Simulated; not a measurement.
# I6PdRb, r2SCAN: a self-consistent calculation at fixed positions

Program: an electronic-structure code (development build), plane waves with its own PAW datasets. The cell is a crystal's, with a point defect. It was generated, and needn't be a real material.

## Input

Lengths are in Å, energies in eV and positions fractional. Keys for the starting density, mixing and convergence are left out.

```yaml
crystal:
  lattice:
    - [-0.011519, 5.488456, 5.414686]
    - [5.4621, -0.105907, 5.509074]
    - [5.190177, 5.310921, 0.166015]
  atoms:
    - { symbol: I, position: [0.75096, 0.258449, 0.235836] }
    - { symbol: I, position: [0.248053, 0.75702, 0.249654] }
    - { symbol: I, position: [0.263792, 0.760038, 0.750152] }
    - { symbol: I, position: [0.747816, 0.255825, 0.761221] }
    - { symbol: I, position: [0.234578, 0.209487, 0.771703] }
    - { symbol: I, position: [0.77398, 0.773346, 0.252498] }
    - { symbol: Pd, position: [0.009242, 0.998795, 0.988847] }
    - { symbol: Rb, position: [0.719383, 0.78675, 0.761117] }
kpoints:
  mp_grid: { grid: [3, 3, 3], shift: [0.0, 0.0, 0.5] }
magnetization:
  spin_polarized: false
scf:
  occupations: { method: fermi_dirac }
  lower_state_search: "off"
hamiltonian:
  pseudopotentials: { kind: paw }
  xc: r2scan
basis:
  ecutwfc: 500
```

## Result

- Free energy: -55434.4091 eV per cell, -6929.3011 eV per atom (its zero depends on the PAW datasets)
- Energy extrapolated to zero smearing: -55434.3144 eV per cell
- Valence electrons: 129
- k-points at the start of the run: 14
- Spin: not polarised

Electrons near each atom are the smooth valence density's integral over a sphere (radii in Å: I 1.40, Pd 1.40, Rb 1.40). The spheres may overlap, only waves up to 11 Å⁻¹ are summed, and the values aren't ionic charges.

| Atom | Electrons |
|---|---|
| I 1 | 15.05 |
| I 2 | 15.05 |
| I 3 | 15.09 |
| I 4 | 15.05 |
| I 5 | 15.22 |
| I 6 | 15.15 |
| Pd 7 | 17.69 |
| Rb 8 | 7.46 |

Long-wave Fourier components of the smooth valence density, as its integral over the cell times exp(-iG·r), in electrons:

| h k l | d, Å | Re | Im |
|---|---|---|---|
| 0 1 0 | 6.402 | 24.0 | 7.41 |
| 1 0 0 | 6.250 | 17.1 | 6.02 |
| 1 1 1 | 6.237 | 26.6 | -7.33 |
| 0 0 1 | 5.982 | 20.5 | 7.92 |
| 1 0 1 | 5.447 | 36.7 | -3.03 |
| 1 1 0 | 5.374 | 38.1 | -4.96 |
| 0 1 1 | 5.322 | 36.6 | 0.88 |
| 1 -1 0 | 3.911 | -6.09 | -2.19 |
| 1 2 1 | 3.878 | -3.05 | -1.13 |
| 2 1 1 | 3.855 | -3.93 | 0.28 |
| 0 1 -1 | 3.797 | -4.64 | -7.00 |
| 1 1 2 | 3.709 | -5.75 | 0.05 |
| 1 0 -1 | 3.692 | -5.18 | 1.74 |
| 1 -1 1 | 3.324 | 11.2 | 3.82 |

This state isn't known to be the ground state.
